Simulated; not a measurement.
# Sn2Ti6, r2SCAN with spin-orbit coupling: a self-consistent calculation at fixed positions

Program: an electronic-structure code (development build), plane waves with its own PAW datasets. The cell is a known structure type with other elements put in, at an estimated volume. It was generated, and needn't be a real material.

## Input

Lengths are in Å, energies in eV and positions fractional. Keys for the starting density, mixing and convergence are left out.

```yaml
crystal:
  lattice:
    - [5.189548, 0.0, 0.0]
    - [0.0, 5.189548, 0.0]
    - [0.0, 0.0, 5.189548]
  atoms:
    - { symbol: Sn, position: [0.0, 0.0, 0.0] }
    - { symbol: Sn, position: [0.5, 0.5, 0.5] }
    - { symbol: Ti, position: [0.25, 0.0, 0.5] }
    - { symbol: Ti, position: [0.5, 0.75, 0.0] }
    - { symbol: Ti, position: [0.75, 0.0, 0.5] }
    - { symbol: Ti, position: [0.5, 0.25, 0.0] }
    - { symbol: Ti, position: [0.0, 0.5, 0.75] }
    - { symbol: Ti, position: [0.0, 0.5, 0.25] }
kpoints:
  mp_grid: { grid: [4, 4, 4], shift: [0.5, 0.5, 0.5] }
magnetization:
  noncollinear: true
  spin_orbit: true
scf:
  occupations: { method: gaussian, width: 0.0952 }
hamiltonian:
  pseudopotentials: { kind: paw_fr }
  xc: r2scan
basis:
  ecutwfc: 500
```

## Result

- Free energy: -27081.0226 eV per cell, -3385.1278 eV per atom (its zero depends on the PAW datasets)
- Energy extrapolated to zero smearing: -27080.9897 eV per cell
- Valence electrons: 100
- k-points at the start of the run: 4
- Spin: spinor wavefunctions, with every site's spin moment under 0.01 μB

Electrons near each atom are the smooth valence density's integral over a sphere (radii in Å: Sn 1.40, Ti 1.40). The spheres may overlap, only waves up to 11 Å⁻¹ are summed, and the values aren't ionic charges.

| Atom | Electrons |
|---|---|
| Sn 1 | 12.64 |
| Sn 2 | 12.64 |
| Ti 3 | 10.94 |
| Ti 4 | 10.94 |
| Ti 5 | 10.94 |
| Ti 6 | 10.94 |
| Ti 7 | 10.94 |
| Ti 8 | 10.94 |

Long-wave Fourier components of the smooth valence density, as the integral over the cell of the density times exp(-iG·r), in electrons:

| h k l | d, Å | Re | Im |
|---|---|---|---|
| 0 1 1 | 3.670 | 2.21 | 0.00 |
| 0 1 -1 | 3.670 | 2.21 | 0.00 |
| 1 0 1 | 3.670 | 2.21 | 0.00 |
| 1 0 -1 | 3.670 | 2.21 | 0.00 |
| 1 1 0 | 3.670 | 2.21 | 0.00 |
| 1 -1 0 | 3.670 | 2.21 | 0.00 |
| 0 0 2 | 2.595 | 27.2 | 0.00 |
| 0 2 0 | 2.595 | 27.2 | 0.00 |
| 2 0 0 | 2.595 | 27.2 | 0.00 |
| 0 1 2 | 2.321 | 22.7 | 0.00 |
| 0 1 -2 | 2.321 | 22.7 | 0.00 |
| 0 2 1 | 2.321 | -22.7 | 0.00 |
| 0 2 -1 | 2.321 | -22.7 | 0.00 |
| 1 0 2 | 2.321 | -22.7 | 0.00 |

A later search on this cell and these settings reached a lower state, so the state above isn't the ground state.
